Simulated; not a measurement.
# MnTmPt4Sn2, r2SCAN: a self-consistent calculation at fixed positions

Program: an electronic-structure code (development build), plane waves with its own PAW datasets. The cell is a crystal's, with a point defect. It was generated, and needn't be a real material.

## Input

Lengths are in Å, energies in eV and positions fractional. Keys for the starting density, mixing and convergence are left out.

```yaml
crystal:
  lattice:
    - [-3.278388, -0.058296, 3.2539]
    - [3.268937, -0.068361, 3.244449]
    - [-0.010065, 6.631992, -0.126657]
  atoms:
    - { symbol: Mn, position: [0.011584, 0.012695, 0.99815] }
    - { symbol: Tm, position: [0.457828, 0.517983, 0.520521] }
    - { symbol: Pt, position: [0.988982, 0.499939, 0.244481] }
    - { symbol: Pt, position: [0.511428, 0.005468, 0.743943] }
    - { symbol: Pt, position: [0.019345, 0.522381, 0.736328] }
    - { symbol: Pt, position: [0.483277, 0.999716, 0.249312] }
    - { symbol: Sn, position: [0.992387, 0.009619, 0.512388] }
    - { symbol: Sn, position: [0.506955, 0.503009, 0.024325] }
kpoints:
  mp_grid: { grid: [4, 4, 3], shift: [0.0, 0.0, 0.0] }
magnetization:
  spin_polarized: false
scf:
  occupations: { method: fermi_dirac, width: 0.0301 }
  lower_state_search: standard
hamiltonian:
  pseudopotentials: { kind: paw }
  xc: r2scan
basis:
  ecutwfc: 500
```

## Result

- Free energy: -79051.3584 eV per cell, -9881.4198 eV per atom (its zero depends on the PAW datasets)
- Energy extrapolated to zero smearing: -79051.3226 eV per cell
- Valence electrons: 138
- k-points at the start of the run: 26
- Spin: not polarised

Electrons near each atom are the smooth valence density's integral over a sphere (radii in Å: Mn 1.40, Tm 1.40, Pt 1.40, Sn 1.40). The spheres may overlap, only waves up to 11 Å⁻¹ are summed, and the values aren't ionic charges.

| Atom | Electrons |
|---|---|
| Mn 1 | 14.16 |
| Tm 2 | 21.27 |
| Pt 3 | 17.07 |
| Pt 4 | 17.10 |
| Pt 5 | 17.14 |
| Pt 6 | 17.05 |
| Sn 7 | 12.38 |
| Sn 8 | 12.30 |

Long-wave Fourier components of the smooth valence density, as its integral over the cell times exp(-iG·r), in electrons:

| h k l | d, Å | Re | Im |
|---|---|---|---|
| 0 0 1 | 6.628 | -8.46 | 1.88 |
| 1 0 0 | 4.618 | -5.85 | -6.20 |
| 0 1 0 | 4.604 | -6.25 | 2.26 |
| 0 1 -1 | 3.835 | 11.8 | -2.55 |
| 1 0 -1 | 3.835 | 8.49 | 3.86 |
| 1 0 1 | 3.745 | 10.1 | 3.83 |
| 0 1 1 | 3.730 | 8.73 | -2.07 |
| 0 0 2 | 3.314 | -3.06 | -12.0 |
| 1 -1 0 | 3.274 | -3.28 | 5.14 |
| 1 1 0 | 3.247 | -1.86 | 2.40 |
| 1 1 -1 | 2.962 | 1.89 | -6.54 |
| 1 -1 1 | 2.939 | -6.10 | -5.39 |
| 1 -1 -1 | 2.932 | -0.29 | -8.07 |
| 1 1 1 | 2.873 | -10.3 | -2.70 |

This state isn't known to be the ground state.
